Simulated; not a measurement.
# S4Au2Y2, HSE06: a self-consistent calculation at fixed positions

Program: an electronic-structure code (development build), plane waves with its own PAW datasets. The cell is a known structure type with other elements put in, at an estimated volume. It was generated, and needn't be a real material.

## Input

Lengths are in Å, energies in eV and positions fractional. Keys for the starting density, mixing and convergence are left out.

```yaml
crystal:
  lattice:
    - [1.706255, 2.955319, 0.0]
    - [-1.706255, 2.955319, 0.0]
    - [0.0, 0.0, 15.934656]
  atoms:
    - { symbol: S, position: [0.0, 0.0, 0.156] }
    - { symbol: S, position: [0.0, 0.0, 0.656] }
    - { symbol: S, position: [0.0, 0.0, 0.344] }
    - { symbol: S, position: [0.0, 0.0, 0.844] }
    - { symbol: Au, position: [0.0, 0.0, 0.5] }
    - { symbol: Au, position: [0.0, 0.0, 0.0] }
    - { symbol: "Y", position: [0.3333, 0.3334, 0.25] }
    - { symbol: "Y", position: [0.6666, 0.6667, 0.75] }
kpoints:
  mp_grid: { grid: [4, 4, 1], shift: [0, 0, 0] }
magnetization:
  spin_polarized: false
scf:
  occupations: { method: fermi_dirac }
hamiltonian:
  pseudopotentials: { kind: paw }
  xc: hse06
basis:
  ecutwfc: 420
```

## Result

The hybrid ran on the mesh above. Its free energy and density were then corrected to a 6×6×2 mesh, by adding the change that a PBE run showed between the two meshes.

- Free energy: -37623.0307 eV per cell, -4702.8788 eV per atom (its zero depends on the PAW datasets)
- Valence electrons: 84
- k-points at the start of the run: 7
- Spin: not polarised

Electrons near each atom are the smooth valence density's integral over a sphere (radii in Å: S 1.32, Au 1.40, Y 1.40). The spheres may overlap, only waves up to 11 Å⁻¹ are summed, and the values aren't ionic charges.

| Atom | Electrons |
|---|---|
| S 1 | 5.66 |
| S 2 | 5.66 |
| S 3 | 5.66 |
| S 4 | 5.66 |
| Au 5 | 17.69 |
| Au 6 | 17.69 |
| Y 7 | 9.49 |
| Y 8 | 9.49 |

Long-wave Fourier components of the smooth valence density, as its integral over the cell times exp(-iG·r), in electrons:

| h k l | d, Å | Re | Im |
|---|---|---|---|
| 0 0 2 | 7.967 | 7.80 | 0.00 |
| 0 0 4 | 3.984 | 31.5 | 0.00 |
| 0 1 0 | 2.955 | 28.3 | 0.00 |
| 1 0 0 | 2.955 | 28.3 | 0.00 |
| 1 1 0 | 2.955 | 28.3 | 0.00 |
| 0 1 1 | 2.906 | -8.93 | 0.00 |
| 0 1 -1 | 2.906 | 8.93 | 0.00 |
| 1 0 1 | 2.906 | -8.93 | 0.00 |
| 1 0 -1 | 2.906 | 8.93 | 0.00 |
| 1 1 1 | 2.906 | 8.93 | 0.00 |
| 1 1 -1 | 2.906 | -8.93 | 0.00 |
| 0 1 2 | 2.771 | 22.9 | 0.00 |
| 0 1 -2 | 2.771 | 22.9 | 0.00 |
| 1 0 2 | 2.771 | 22.9 | 0.00 |

This state isn't known to be the ground state.
